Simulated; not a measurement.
# Ti2O4, HSE06: a self-consistent calculation at fixed positions

Program: an electronic-structure code (development build), plane waves with its own PAW datasets. The cell is strained, with displaced atoms. It was generated, and needn't be a real material.

## Input

Lengths are in Å, energies in eV and positions fractional. Keys for the starting density, mixing and convergence are left out.

```yaml
crystal:
  lattice:
    - [-1.88600902, 1.95489389, 4.77895499]
    - [1.96232266, -1.9190375, 4.7950358]
    - [1.86688603, 1.89991451, -4.76470293]
  atoms:
    - { symbol: Ti, position: [0.03427463, 0.0196137, 0.04794144], spin: 1.0 }
    - { symbol: Ti, position: [0.73976894, 0.23849309, 0.4570374], spin: 1.0 }
    - { symbol: O, position: [0.21488824, 0.2047592, 0.04622216] }
    - { symbol: O, position: [0.92124377, 0.429476, 0.46529631] }
    - { symbol: O, position: [0.57133566, 0.04607953, 0.45950271] }
    - { symbol: O, position: [0.82567855, 0.80676335, 0.98480942] }
kpoints:
  mp_grid: { grid: [3, 3, 4], shift: [0, 0, 0] }
magnetization:
  spin_polarized: true
scf:
  occupations: { method: fermi_dirac }
hamiltonian:
  pseudopotentials: { kind: paw }
  xc: hse06
basis:
  ecutwfc: 420
```

## Result

The hybrid ran on the mesh above. Its free energy and density were then corrected to a 5×5×7 mesh, by adding the change that a PBE run showed between the two meshes.

- Free energy: -7272.9667 eV per cell, -1212.1611 eV per atom (its zero depends on the PAW datasets)
- Valence electrons: 48
- k-points at the start of the run: 19
- Spin: collinear, with every site's spin moment under 0.01 μB

Electrons near each atom are the smooth valence density's integral over a sphere (radii in Å: Ti 1.40, O 0.95). The spheres may overlap, only waves up to 11 Å⁻¹ are summed, and the values aren't ionic charges.

| Atom | Electrons |
|---|---|
| Ti 1 | 12.62 |
| Ti 2 | 12.62 |
| O 3 | 5.89 |
| O 4 | 5.92 |
| O 5 | 5.89 |
| O 6 | 5.92 |

Long-wave Fourier components of the smooth valence density, as its integral over the cell times exp(-iG·r), in electrons:

| h k l | d, Å | Re | Im |
|---|---|---|---|
| 1 1 -1 | 4.786 | 0.07 | 0.35 |
| 1 0 0 | 3.585 | 10.6 | 10.4 |
| 0 1 0 | 3.575 | 11.9 | -12.6 |
| 0 1 -1 | 3.566 | 14.9 | 13.2 |
| 1 0 -1 | 3.535 | 10.4 | -11.8 |
| 1 -1 0 | 2.730 | -0.01 | -0.85 |
| 0 0 1 | 2.703 | -0.01 | -6.56 |
| 1 2 -1 | 2.471 | -1.39 | -1.61 |
| 2 1 -1 | 2.467 | -1.00 | 1.59 |
| 1 2 -2 | 2.449 | -1.57 | 2.34 |
| 2 1 -2 | 2.432 | -2.34 | -0.51 |
| 2 2 -2 | 2.393 | 9.11 | -1.50 |
| 0 2 -1 | 2.378 | 1.06 | -0.10 |
| 1 1 0 | 2.370 | 0.41 | -0.68 |

This state isn't known to be the ground state. A hybrid can settle in a wrong state on a partly filled d or f shell, so these values are doubtful.
